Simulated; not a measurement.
# Pt4Sb4Ca4, r2SCAN: a self-consistent calculation at fixed positions

Program: an electronic-structure code (development build), plane waves with its own PAW datasets. The cell is a known structure type with other elements put in, at an estimated volume. It was generated, and needn't be a real material.

## Input

Lengths are in Å, energies in eV and positions fractional. Keys for the starting density, mixing and convergence are left out.

```yaml
crystal:
  lattice:
    - [7.329602, 0.0, 0.0]
    - [0.0, 4.401788, 0.0]
    - [0.0, 0.0, 8.412933]
  atoms:
    - { symbol: Pt, position: [0.2702, 0.25, 0.3759] }
    - { symbol: Pt, position: [0.2298, 0.75, 0.8759] }
    - { symbol: Pt, position: [0.7702, 0.25, 0.1241] }
    - { symbol: Pt, position: [0.7298, 0.75, 0.6241] }
    - { symbol: Sb, position: [0.1484, 0.25, 0.065] }
    - { symbol: Sb, position: [0.3516, 0.75, 0.565] }
    - { symbol: Sb, position: [0.6484, 0.25, 0.435] }
    - { symbol: Sb, position: [0.8516, 0.75, 0.935] }
    - { symbol: Ca, position: [0.0291, 0.25, 0.6787] }
    - { symbol: Ca, position: [0.4709, 0.75, 0.1787] }
    - { symbol: Ca, position: [0.5291, 0.25, 0.8213] }
    - { symbol: Ca, position: [0.9709, 0.75, 0.3213] }
kpoints:
  mp_grid: { grid: [3, 4, 2], shift: [0.5, 0.5, 0.0] }
magnetization:
  spin_polarized: false
scf:
  occupations: { method: fermi_dirac }
  lower_state_search: "off"
hamiltonian:
  pseudopotentials: { kind: paw }
  xc: r2scan
basis:
  ecutwfc: 500
```

## Result

- Free energy: -83441.7201 eV per cell, -6953.4767 eV per atom (its zero depends on the PAW datasets)
- Energy extrapolated to zero smearing: -83441.6059 eV per cell
- Valence electrons: 172
- k-points at the start of the run: 8
- Spin: not polarised

Electrons near each atom are the smooth valence density's integral over a sphere (radii in Å: Pt 1.40, Sb 1.40, Ca 1.40). The spheres may overlap, only waves up to 11 Å⁻¹ are summed, and the values aren't ionic charges.

| Atom | Electrons |
|---|---|
| Pt 1 | 17.06 |
| Pt 2 | 17.06 |
| Pt 3 | 17.06 |
| Pt 4 | 17.06 |
| Sb 5 | 13.18 |
| Sb 6 | 13.18 |
| Sb 7 | 13.18 |
| Sb 8 | 13.18 |
| Ca 9 | 8.45 |
| Ca 10 | 8.45 |
| Ca 11 | 8.45 |
| Ca 12 | 8.45 |

Long-wave Fourier components of the smooth valence density, as its integral over the cell times exp(-iG·r), in electrons:

| h k l | d, Å | Re | Im |
|---|---|---|---|
| 1 0 1 | 5.526 | 19.1 | 0.00 |
| 1 0 -1 | 5.526 | 19.1 | 0.00 |
| 0 0 2 | 4.207 | 13.3 | 0.00 |
| 0 1 1 | 3.900 | -30.1 | 0.00 |
| 0 1 -1 | 3.900 | 30.1 | 0.00 |
| 2 0 0 | 3.665 | -37.4 | 0.00 |
| 1 0 2 | 3.648 | 23.0 | 0.00 |
| 1 0 -2 | 3.648 | -23.0 | 0.00 |
| 1 1 1 | 3.443 | 7.49 | 0.00 |
| 1 1 -1 | 3.443 | 7.49 | 0.00 |
| 1 -1 1 | 3.443 | -7.49 | 0.00 |
| 1 -1 -1 | 3.443 | -7.49 | 0.00 |
| 2 0 1 | 3.360 | 1.66 | 0.00 |
| 2 0 -1 | 3.360 | -1.66 | 0.00 |

This state isn't known to be the ground state.
